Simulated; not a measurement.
# F8Zn2Sr2, PBE: a self-consistent calculation at fixed positions

Program: an electronic-structure code (development build), plane waves with its own PAW datasets. The cell is disordered. It was generated, and needn't be a real material.

## Input

Lengths are in Å, energies in eV and positions fractional. Keys for the starting density, mixing and convergence are left out.

```yaml
crystal:
  lattice:
    - [6.215432, -0.009779, -0.283357]
    - [-0.328464, 5.041966, -0.499289]
    - [-0.262083, -0.182292, 5.954009]
  atoms:
    - { symbol: F, position: [0.024727, 0.281555, 0.812463] }
    - { symbol: F, position: [0.625872, 0.230915, 0.309027] }
    - { symbol: F, position: [0.558362, 0.539483, 0.204213] }
    - { symbol: F, position: [0.294293, 0.727614, 0.037091] }
    - { symbol: F, position: [0.976697, 0.965547, 0.069805] }
    - { symbol: F, position: [0.693577, 0.591316, 0.954321] }
    - { symbol: F, position: [0.467567, 0.912156, 0.271747] }
    - { symbol: F, position: [0.756183, 0.337481, 0.730891] }
    - { symbol: Zn, position: [0.634475, 0.025451, 0.939961] }
    - { symbol: Zn, position: [0.278919, 0.236309, 0.085534] }
    - { symbol: Sr, position: [0.871504, 0.856573, 0.491006] }
    - { symbol: Sr, position: [0.359307, 0.4955, 0.60496] }
kpoints:
  mp_grid: { grid: [3, 4, 3], shift: [0.0, 0.0, 0.5] }
magnetization:
  spin_polarized: false
scf:
  occupations: { method: fermi_dirac }
  lower_state_search: "off"
hamiltonian:
  pseudopotentials: { kind: paw }
  xc: pbe
basis:
  ecutwfc: 420
```

## Result

- Free energy: -20185.2388 eV per cell, -1682.1032 eV per atom (its zero depends on the PAW datasets)
- Energy extrapolated to zero smearing: -20185.1313 eV per cell
- Valence electrons: 100
- k-points at the start of the run: 19
- Spin: not polarised

Electrons near each atom are the smooth valence density's integral over a sphere (radii in Å: F 0.96, Zn 1.40, Sr 1.40). The spheres may overlap, only waves up to 11 Å⁻¹ are summed, and the values aren't ionic charges.

| Atom | Electrons |
|---|---|
| F 1 | 6.66 |
| F 2 | 6.65 |
| F 3 | 6.65 |
| F 4 | 6.63 |
| F 5 | 6.64 |
| F 6 | 6.63 |
| F 7 | 6.63 |
| F 8 | 6.67 |
| Zn 9 | 10.92 |
| Zn 10 | 10.90 |
| Sr 11 | 7.91 |
| Sr 12 | 7.94 |

Long-wave Fourier components of the smooth valence density, as the integral over the cell of the density times exp(-iG·r), in electrons:

| h k l | d, Å | Re | Im |
|---|---|---|---|
| 1 0 0 | 6.180 | -16.8 | 9.37 |
| 0 0 1 | 5.887 | 24.8 | -5.99 |
| 0 1 0 | 5.023 | 3.71 | -8.53 |
| 1 0 -1 | 4.488 | 3.62 | -18.4 |
| 0 1 -1 | 4.098 | 0.45 | 6.06 |
| 1 0 1 | 4.068 | -10.5 | 10.8 |
| 1 -1 0 | 4.047 | 7.15 | 6.69 |
| 1 1 0 | 3.764 | 6.10 | 2.58 |
| 0 1 1 | 3.594 | 13.7 | -11.3 |
| 1 1 -1 | 3.428 | -8.48 | -8.67 |
| 1 -1 1 | 3.402 | -6.93 | -3.74 |
| 1 -1 -1 | 3.271 | 11.0 | 8.61 |
| 2 0 0 | 3.090 | -4.72 | -3.28 |
| 1 1 1 | 2.965 | -1.92 | -7.94 |

This state isn't known to be the ground state.
